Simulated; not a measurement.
# TlS2Co2, r2SCAN: a self-consistent calculation at fixed positions

Program: an electronic-structure code (development build), plane waves with its own PAW datasets. The cell is a known structure type with other elements put in, then strained and with its atoms displaced. It was generated, and needn't be a real material.

## Input

Lengths are in Å, energies in eV and positions fractional. Keys for the starting density, mixing and convergence are left out.

```yaml
crystal:
  lattice:
    - [-0.011676, 3.803572, -0.000683]
    - [3.880504, -0.011676, 0.042118]
    - [1.860542, 1.897146, -6.251623]
  atoms:
    - { symbol: Tl, position: [0.98425, 0.99263, 0.022576] }
    - { symbol: S, position: [0.315604, 0.360669, 0.294354] }
    - { symbol: S, position: [0.685586, 0.683287, 0.675081] }
    - { symbol: Co, position: [0.760333, 0.25134, 0.508357] }
    - { symbol: Co, position: [0.227475, 0.71368, 0.522966] }
kpoints:
  mp_grid: { grid: [5, 5, 3], shift: [0.0, 0.0, 0.0] }
magnetization:
  spin_polarized: true
scf:
  occupations: { method: methfessel_paxton, width: 0.0223 }
hamiltonian:
  pseudopotentials: { kind: paw }
  xc: r2scan
basis:
  ecutwfc: 500
```

## Result

- Free energy: -23534.5638 eV per cell, -4706.9128 eV per atom (its zero depends on the PAW datasets)
- Energy extrapolated to zero smearing: -23534.5638 eV per cell
- Valence electrons: 59
- k-points at the start of the run: 38
- Spin: collinear
- Total spin moment of the cell: about 3.4 μB

Electrons near each atom are the smooth valence density's integral over a sphere (radii in Å: Tl 1.40, S 1.32, Co 1.39). The spheres may overlap, only waves up to 11 Å⁻¹ are summed, and the values aren't ionic charges. The spin moments are the program's own, from other spheres that don't overlap.

| Atom | Electrons | Spin moment, μB |
|---|---|---|
| Tl 1 | 11.20 | 0.01 |
| S 2 | 5.49 | 0.09 |
| S 3 | 5.83 | 0.07 |
| Co 4 | 17.01 | 1.57 |
| Co 5 | 17.08 | 1.50 |

Long-wave Fourier components of the smooth valence density, as the integral over the cell of the density times exp(-iG·r), in electrons:

| h k l | d, Å | Re | Im |
|---|---|---|---|
| 0 0 1 | 6.271 | -24.0 | 1.18 |
| 0 1 0 | 3.730 | 1.42 | 0.53 |
| 0 1 1 | 3.683 | 6.12 | -0.59 |
| 1 0 1 | 3.640 | 1.78 | -0.70 |
| 1 0 0 | 3.640 | 8.32 | 0.92 |
| 0 0 2 | 3.136 | 28.0 | -7.82 |
| 0 1 -1 | 2.877 | 15.1 | 0.96 |
| 1 0 2 | 2.814 | 10.8 | -0.42 |
| 1 0 -1 | 2.813 | 7.22 | 0.56 |
| 0 1 2 | 2.812 | 10.1 | -1.19 |
| 1 -1 0 | 2.724 | -13.3 | 2.64 |
| 1 1 1 | 2.708 | -13.0 | -1.37 |
| 1 -1 1 | 2.514 | 27.2 | -4.52 |
| 1 1 0 | 2.500 | 25.4 | 4.38 |

This state isn't known to be the ground state.
